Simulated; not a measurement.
# F6Cs2MnSc, r2SCAN: a self-consistent calculation at fixed positions

Program: an electronic-structure code (development build), plane waves with its own PAW datasets. The cell is a known structure type with other elements put in, then strained and with its atoms displaced. It was generated, and needn't be a real material.

## Input

Lengths are in Å, energies in eV and positions fractional. Keys for the starting density, mixing and convergence are left out.

```yaml
crystal:
  lattice:
    - [0.035666, 6.139129, 0.03189]
    - [6.142035, 0.035666, 0.01094]
    - [3.080831, 3.064022, -4.42233]
  atoms:
    - { symbol: F, position: [0.214118, 0.213799, 0.570969] }
    - { symbol: F, position: [0.778313, 0.787544, 0.435809] }
    - { symbol: F, position: [0.210069, 0.213206, 0.996117] }
    - { symbol: F, position: [0.20855, 0.795532, 0.004189] }
    - { symbol: F, position: [0.796281, 0.794985, 0.994852] }
    - { symbol: F, position: [0.791419, 0.208993, 0.004176] }
    - { symbol: Cs, position: [0.252935, 0.754945, 0.49686] }
    - { symbol: Cs, position: [0.75337, 0.24729, 0.494265] }
    - { symbol: Mn, position: [0.994703, 0.998559, 0.99965] }
    - { symbol: Sc, position: [0.502164, 0.506525, 0.99633] }
kpoints:
  mp_grid: { grid: [4, 4, 4], shift: [0.5, 0.5, 0.5] }
magnetization:
  spin_polarized: false
scf:
  occupations: { method: fermi_dirac }
  lower_state_search: "off"
hamiltonian:
  pseudopotentials: { kind: paw }
  xc: r2scan
basis:
  ecutwfc: 500
```

## Result

- Free energy: -22282.6600 eV per cell, -2228.2660 eV per atom (its zero depends on the PAW datasets)
- Energy extrapolated to zero smearing: -22282.5026 eV per cell
- Valence electrons: 86
- k-points at the start of the run: 32
- Spin: not polarised

Electrons near each atom are the smooth valence density's integral over a sphere (radii in Å: F 0.96, Cs 1.40, Mn 1.40, Sc 1.40). The spheres may overlap, only waves up to 11 Å⁻¹ are summed, and the values aren't ionic charges.

| Atom | Electrons |
|---|---|
| F 1 | 6.75 |
| F 2 | 6.75 |
| F 3 | 6.77 |
| F 4 | 6.79 |
| F 5 | 6.80 |
| F 6 | 6.79 |
| Cs 7 | 6.71 |
| Cs 8 | 6.71 |
| Mn 9 | 16.50 |
| Sc 10 | 9.28 |

Long-wave Fourier components of the smooth valence density, as its integral over the cell times exp(-iG·r), in electrons:

| h k l | d, Å | Re | Im |
|---|---|---|---|
| 1 0 0 | 5.076 | 13.8 | 0.52 |
| 0 1 0 | 5.061 | 14.4 | 0.30 |
| 0 1 1 | 5.044 | 13.2 | 0.08 |
| 1 0 1 | 5.026 | 14.1 | 0.30 |
| 0 0 1 | 4.444 | 23.7 | 0.20 |
| 1 1 1 | 4.367 | 24.3 | -0.07 |
| 1 -1 0 | 4.317 | 24.4 | 0.92 |
| 1 1 0 | 3.130 | 14.9 | 0.00 |
| 1 -1 -1 | 3.104 | 14.6 | -1.16 |
| 1 1 2 | 3.099 | 14.5 | 0.00 |
| 1 -1 1 | 3.089 | 14.8 | 1.14 |
| 0 2 1 | 3.071 | 15.0 | 0.33 |
| 2 0 1 | 3.069 | 15.0 | 1.28 |
| 1 0 -1 | 2.679 | 3.19 | 0.18 |

This state isn't known to be the ground state.
